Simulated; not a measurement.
# InSe, PBE: a self-consistent calculation at fixed positions

Program: an electronic-structure code (development build), plane waves with its own PAW datasets. The cell is a known structure type with other elements put in, at an estimated volume. It was generated, and needn't be a real material.

## Input

Lengths are in Å, energies in eV and positions fractional. Keys for the starting density, mixing and convergence are left out.

```yaml
crystal:
  lattice:
    - [0.0, 2.827301, 2.827301]
    - [2.827301, 0.0, 2.827301]
    - [2.827301, 2.827301, 0.0]
  atoms:
    - { symbol: In, position: [0.0, 0.0, 0.0] }
    - { symbol: Se, position: [0.5, 0.5, 0.5] }
kpoints:
  mp_grid: { grid: [6, 6, 6], shift: [0.0, 0.0, 0.0] }
magnetization:
  spin_polarized: false
scf:
  occupations: { method: fermi_dirac, width: 0.0671 }
  lower_state_search: "off"
hamiltonian:
  pseudopotentials: { kind: paw }
  xc: pbe
basis:
  ecutwfc: 420
```

## Result

- Free energy: -11067.5677 eV per cell, -5533.7839 eV per atom (its zero depends on the PAW datasets)
- Energy extrapolated to zero smearing: -11067.5560 eV per cell
- Valence electrons: 29
- k-points at the start of the run: 16
- Spin: not polarised

Electrons near each atom are the smooth valence density's integral over a sphere (radii in Å: In 1.40, Se 1.40). The spheres may overlap, only waves up to 11 Å⁻¹ are summed, and the values aren't ionic charges.

| Atom | Electrons |
|---|---|
| In 1 | 11.45 |
| Se 2 | 15.03 |

Long-wave Fourier components of the smooth valence density, as its integral over the cell times exp(-iG·r), in electrons:

| h k l | d, Å | Re | Im |
|---|---|---|---|
| 0 0 1 | 3.265 | -3.40 | 0.00 |
| 0 1 0 | 3.265 | -3.40 | 0.00 |
| 1 0 0 | 3.265 | -3.40 | 0.00 |
| 1 1 1 | 3.265 | -3.40 | 0.00 |
| 0 1 1 | 2.827 | 17.6 | 0.00 |
| 1 0 1 | 2.827 | 17.6 | 0.00 |
| 1 1 0 | 2.827 | 17.6 | 0.00 |
| 0 1 -1 | 1.999 | 12.5 | 0.00 |
| 1 0 -1 | 1.999 | 12.5 | 0.00 |
| 1 1 2 | 1.999 | 12.5 | 0.00 |
| 1 2 1 | 1.999 | 12.5 | 0.00 |
| 1 -1 0 | 1.999 | 12.5 | 0.00 |
| 2 1 1 | 1.999 | 12.5 | 0.00 |
| 0 1 2 | 1.705 | -2.86 | 0.00 |

This state isn't known to be the ground state.
